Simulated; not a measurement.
# Ce2Si4Pt4, r2SCAN: a self-consistent calculation at fixed positions

Program: an electronic-structure code (development build), plane waves with its own PAW datasets. The cell is a slab in vacuum. It was generated, and needn't be a real material.

## Input

Lengths are in Å, energies in eV and positions fractional. Keys for the starting density, mixing and convergence are left out.

```yaml
crystal:
  lattice:
    - [4.322704, 0.0, 0.0]
    - [2.46358, -7.991691, 0.0]
    - [0.0, 0.0, 20.95713542]
  atoms:
    - { symbol: Ce, position: [0.877408, 0.211722, 0.43039135] }
    - { symbol: Ce, position: [0.655505, 0.657555, 0.55491899] }
    - { symbol: Si, position: [0.284756, 0.498807, 0.44898836] }
    - { symbol: Si, position: [0.070905, 0.943025, 0.56967598] }
    - { symbol: Si, position: [0.537148, 0.877911, 0.40699938] }
    - { symbol: Si, position: [0.367178, 0.366265, 0.54481867] }
    - { symbol: Pt, position: [0.754819, 0.586085, 0.40558978] }
    - { symbol: Pt, position: [0.489922, 0.062956, 0.52840737] }
    - { symbol: Pt, position: [0.137276, 0.801632, 0.46257756] }
    - { symbol: Pt, position: [0.879334, 0.254782, 0.59441022] }
kpoints:
  mp_grid: { grid: [4, 3, 1], shift: [0.0, 0.0, 0.0] }
magnetization:
  spin_polarized: false
scf:
  occupations: { method: fermi_dirac, width: 0.0722 }
  lower_state_search: standard
hamiltonian:
  pseudopotentials: { kind: paw }
  xc: r2scan
efield:
  axis: 3
  dipole_correction: true
basis:
  ecutwfc: 500
```

## Result

- Free energy: -65885.6427 eV per cell, -6588.5643 eV per atom (its zero depends on the PAW datasets)
- Energy extrapolated to zero smearing: -65885.4839 eV per cell
- Valence electrons: 112
- k-points at the start of the run: 7
- Spin: not polarised

Electrons near each atom are the smooth valence density's integral over a sphere (radii in Å: Ce 1.40, Si 1.40, Pt 1.40). The spheres may overlap, only waves up to 11 Å⁻¹ are summed, and the values aren't ionic charges.

| Atom | Electrons |
|---|---|
| Ce 1 | 9.22 |
| Ce 2 | 9.26 |
| Si 3 | 3.75 |
| Si 4 | 3.42 |
| Si 5 | 3.42 |
| Si 6 | 3.61 |
| Pt 7 | 17.15 |
| Pt 8 | 17.05 |
| Pt 9 | 17.20 |
| Pt 10 | 16.94 |

Long-wave Fourier components of the smooth valence density, as its integral over the cell times exp(-iG·r), in electrons:

| h k l | d, Å | Re | Im |
|---|---|---|---|
| 0 0 1 | 20.957 | -100 | -2.62 |
| 0 0 2 | 10.479 | 69.5 | 3.97 |
| 0 1 0 | 7.992 | 2.71 | 0.91 |
| 0 1 1 | 7.467 | 8.99 | 4.83 |
| 0 1 -1 | 7.467 | -18.0 | -8.72 |
| 0 0 3 | 6.986 | -31.5 | -3.55 |
| 0 1 2 | 6.354 | -13.0 | -6.59 |
| 0 1 -2 | 6.354 | 31.1 | 15.7 |
| 0 1 3 | 5.260 | 8.97 | 4.33 |
| 0 1 -3 | 5.260 | -37.4 | -19.2 |
| 0 0 4 | 5.239 | -1.48 | 1.78 |
| 0 1 4 | 4.382 | -0.16 | 0.23 |
| 0 1 -4 | 4.382 | 35.4 | 18.1 |
| 1 1 0 | 4.210 | 5.22 | -19.3 |

This state isn't known to be the ground state.
